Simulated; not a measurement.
# Gd2O4Rb2, PBE: a self-consistent calculation at fixed positions

Program: an electronic-structure code (development build), plane waves with its own PAW datasets. The cell is disordered. It was generated, and needn't be a real material.

## Input

Lengths are in Å, energies in eV and positions fractional. Keys for the starting density, mixing and convergence are left out.

```yaml
crystal:
  lattice:
    - [5.596558, 1.222144, -1.314877]
    - [-0.874048, 5.354574, -0.545163]
    - [-0.239667, -0.489855, 5.227976]
  atoms:
    - { symbol: Gd, position: [0.938998, 0.267267, 0.99196] }
    - { symbol: Gd, position: [0.728009, 0.721256, 0.687289] }
    - { symbol: O, position: [0.407334, 0.82215, 0.895987] }
    - { symbol: O, position: [0.464677, 0.662755, 0.151022] }
    - { symbol: O, position: [0.515907, 0.209384, 0.795875] }
    - { symbol: O, position: [0.276559, 0.096583, 0.839188] }
    - { symbol: Rb, position: [0.140489, 0.795777, 0.391841] }
    - { symbol: Rb, position: [0.558105, 0.16945, 0.317737] }
kpoints:
  mp_grid: { grid: [3, 4, 4], shift: [0.0, 0.0, 0.5] }
magnetization:
  spin_polarized: false
scf:
  occupations: { method: fermi_dirac }
  lower_state_search: "off"
hamiltonian:
  pseudopotentials: { kind: paw }
  xc: pbe
basis:
  ecutwfc: 420
```

## Result

- Free energy: -27445.8905 eV per cell, -3430.7363 eV per atom (its zero depends on the PAW datasets)
- Energy extrapolated to zero smearing: -27445.0293 eV per cell
- Valence electrons: 78
- k-points at the start of the run: 24
- Spin: not polarised

Electrons near each atom are the smooth valence density's integral over a sphere (radii in Å: Gd 1.40, O 0.95, Rb 1.40). The spheres may overlap, only waves up to 11 Å⁻¹ are summed, and the values aren't ionic charges.

| Atom | Electrons |
|---|---|
| Gd 1 | 15.97 |
| Gd 2 | 15.92 |
| O 3 | 5.52 |
| O 4 | 5.48 |
| O 5 | 5.51 |
| O 6 | 5.53 |
| Rb 7 | 7.59 |
| Rb 8 | 7.61 |

Long-wave Fourier components of the smooth valence density, as its integral over the cell times exp(-iG·r), in electrons:

| h k l | d, Å | Re | Im |
|---|---|---|---|
| 1 0 0 | 5.632 | -6.88 | 8.41 |
| 0 1 0 | 5.359 | 6.33 | 1.51 |
| 0 0 1 | 4.965 | 13.0 | 12.7 |
| 1 0 -1 | 4.374 | 13.1 | -0.41 |
| 0 1 -1 | 3.996 | 3.91 | -19.1 |
| 1 1 0 | 3.927 | -4.31 | -15.8 |
| 1 -1 0 | 3.838 | -2.81 | 0.75 |
| 1 1 -1 | 3.706 | -3.48 | -1.36 |
| 0 1 1 | 3.368 | -3.26 | -12.0 |
| 1 0 1 | 3.298 | -4.07 | -5.19 |
| 1 -1 -1 | 3.140 | -12.3 | 3.75 |
| 1 -1 1 | 2.943 | -2.70 | 24.3 |
| 2 0 0 | 2.816 | 5.36 | 3.98 |
| 2 0 -1 | 2.806 | 16.4 | 28.7 |

This state isn't known to be the ground state.
